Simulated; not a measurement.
# As8Sc6Ir2, PBE: a self-consistent calculation at fixed positions

Program: an electronic-structure code (development build), plane waves with its own PAW datasets. The cell is disordered. It was generated, and needn't be a real material.

## Input

Lengths are in Å, energies in eV and positions fractional. Keys for the starting density, mixing and convergence are left out.

```yaml
crystal:
  lattice:
    - [7.060415, -0.563524, 0.185936]
    - [2.147891, 6.733988, -0.252147]
    - [0.252121, 1.464708, 6.232464]
  atoms:
    - { symbol: As, position: [0.322828, 0.057512, 0.915184] }
    - { symbol: As, position: [0.494738, 0.40698, 0.098677] }
    - { symbol: As, position: [0.983307, 0.049448, 0.924168] }
    - { symbol: As, position: [0.91087, 0.867426, 0.380385] }
    - { symbol: As, position: [0.366365, 0.144732, 0.35622] }
    - { symbol: As, position: [0.478413, 0.35393, 0.557263] }
    - { symbol: As, position: [0.722039, 0.333828, 0.817589] }
    - { symbol: As, position: [0.855273, 0.728874, 0.021394] }
    - { symbol: Sc, position: [0.617825, 0.676217, 0.368605] }
    - { symbol: Sc, position: [0.289727, 0.690484, 0.69324] }
    - { symbol: Sc, position: [0.102725, 0.371332, 0.060373] }
    - { symbol: Sc, position: [0.644569, 0.958274, 0.681538] }
    - { symbol: Sc, position: [0.008334, 0.463636, 0.569718] }
    - { symbol: Sc, position: [0.228033, 0.731499, 0.157] }
    - { symbol: Ir, position: [0.793594, 0.275838, 0.335901] }
    - { symbol: Ir, position: [0.647908, 0.046122, 0.10717] }
kpoints:
  mp_grid: { grid: [3, 3, 3], shift: [0.0, 0.0, 0.0] }
magnetization:
  spin_polarized: false
scf:
  occupations: { method: fermi_dirac }
  lower_state_search: "off"
hamiltonian:
  pseudopotentials: { kind: paw }
  xc: pbe
basis:
  ecutwfc: 420
```

## Result

- Free energy: -75537.1452 eV per cell, -4721.0716 eV per atom (its zero depends on the PAW datasets)
- Energy extrapolated to zero smearing: -75536.9425 eV per cell
- Valence electrons: 220
- k-points at the start of the run: 14
- Spin: not polarised

Electrons near each atom are the smooth valence density's integral over a sphere (radii in Å: As 1.40, Sc 1.40, Ir 1.40). The spheres may overlap, only waves up to 11 Å⁻¹ are summed, and the values aren't ionic charges.

| Atom | Electrons |
|---|---|
| As 1 | 14.26 |
| As 2 | 14.42 |
| As 3 | 14.34 |
| As 4 | 14.27 |
| As 5 | 14.21 |
| As 6 | 14.39 |
| As 7 | 14.33 |
| As 8 | 14.26 |
| Sc 9 | 9.72 |
| Sc 10 | 9.49 |
| Sc 11 | 9.68 |
| Sc 12 | 9.67 |
| Sc 13 | 9.53 |
| Sc 14 | 9.76 |
| Ir 15 | 15.95 |
| Ir 16 | 16.30 |

Long-wave Fourier components of the smooth valence density, as its integral over the cell times exp(-iG·r), in electrons:

| h k l | d, Å | Re | Im |
|---|---|---|---|
| 1 0 0 | 6.902 | -12.9 | 24.1 |
| 0 1 0 | 6.765 | 11.4 | -25.2 |
| 0 0 1 | 6.284 | 18.5 | -18.4 |
| 1 1 0 | 5.475 | 8.87 | 27.6 |
| 0 1 1 | 5.113 | 19.1 | -2.52 |
| 1 0 1 | 4.653 | 17.9 | -0.80 |
| 1 0 -1 | 4.641 | 2.19 | -4.47 |
| 1 1 1 | 4.488 | 14.1 | 4.20 |
| 1 -1 0 | 4.372 | -0.45 | -19.3 |
| 0 1 -1 | 4.223 | 14.7 | 1.29 |
| 1 1 -1 | 3.843 | -10.7 | -7.94 |
| 1 -1 -1 | 3.811 | 5.85 | 9.02 |
| 2 0 0 | 3.451 | -1.85 | 17.4 |
| 1 -1 1 | 3.401 | -0.87 | -11.3 |

This state isn't known to be the ground state.
